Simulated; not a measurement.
# W2O4, PBE +U with spin-orbit coupling: a self-consistent calculation at fixed positions

Program: an electronic-structure code (development build), plane waves with its own PAW datasets. The cell is a known structure type with other elements put in, at an estimated volume. It was generated, and needn't be a real material.

## Input

Lengths are in Å, energies in eV and positions fractional. Keys for the starting density, mixing and convergence are left out.

```yaml
crystal:
  lattice:
    - [4.80095749, 0.0, 0.0]
    - [0.0, 4.80095749, 0.0]
    - [0.0, 0.0, 3.15591745]
  atoms:
    - { symbol: W, position: [0.0, 0.0, 0.0] }
    - { symbol: W, position: [0.5, 0.5, 0.5] }
    - { symbol: O, position: [0.304, 0.304, 0.0] }
    - { symbol: O, position: [0.696, 0.696, 0.0] }
    - { symbol: O, position: [0.804, 0.196, 0.5] }
    - { symbol: O, position: [0.196, 0.804, 0.5] }
kpoints:
  mp_grid: { grid: [4, 4, 6], shift: [0.5, 0.5, 0.0] }
magnetization:
  noncollinear: true
  spin_orbit: true
scf:
  occupations: { method: fermi_dirac, width: 0.0268 }
hamiltonian:
  pseudopotentials: { kind: paw_fr }
  xc: pbe
  hubbard:
    projectors: all-electron-ortho-atomic
    sites: [{ species: W, l: d, u_eff: 1.01 }]
basis:
  ecutwfc: 420
```

## Result

- Free energy: -23086.1529 eV per cell, -3847.6921 eV per atom (its zero depends on the PAW datasets)
- Energy extrapolated to zero smearing: -23086.1482 eV per cell
- Valence electrons: 52
- k-points at the start of the run: 12
- Spin: spinor wavefunctions, with every site's spin moment under 0.01 μB

Electrons near each atom are the smooth valence density's integral over a sphere (radii in Å: W 1.40, O 0.95). The spheres may overlap, only waves up to 11 Å⁻¹ are summed, and the values aren't ionic charges.

| Atom | Electrons |
|---|---|
| W 1 | 12.63 |
| W 2 | 12.63 |
| O 3 | 5.76 |
| O 4 | 5.76 |
| O 5 | 5.76 |
| O 6 | 5.76 |

Eigenvalues of the Hubbard occupation matrices (spin and orbital together):

- W 1 5d: 0.28 0.28 0.32 0.32 0.34 0.34 0.51 0.51 0.61 0.61
- W 2 5d: 0.28 0.28 0.32 0.32 0.34 0.34 0.51 0.51 0.61 0.61

Long-wave Fourier components of the smooth valence density, as its integral over the cell times exp(-iG·r), in electrons:

| h k l | d, Å | Re | Im |
|---|---|---|---|
| 1 1 0 | 3.395 | 18.3 | 0.00 |
| 1 -1 0 | 3.395 | 18.3 | 0.00 |
| 0 1 1 | 2.637 | 7.04 | 0.00 |
| 0 1 -1 | 2.637 | 7.04 | 0.00 |
| 1 0 1 | 2.637 | 7.04 | 0.00 |
| 1 0 -1 | 2.637 | 7.04 | 0.00 |
| 0 2 0 | 2.401 | -0.72 | 0.00 |
| 2 0 0 | 2.401 | -0.72 | 0.00 |
| 1 1 1 | 2.311 | -12.7 | 0.00 |
| 1 1 -1 | 2.311 | -12.7 | 0.00 |
| 1 -1 1 | 2.311 | 12.7 | 0.00 |
| 1 -1 -1 | 2.311 | 12.7 | 0.00 |
| 1 2 0 | 2.147 | 7.92 | 0.00 |
| 1 -2 0 | 2.147 | -7.92 | 0.00 |

A later search on this cell and these settings reached a state 61 meV per atom lower, so the state above isn't the ground state.
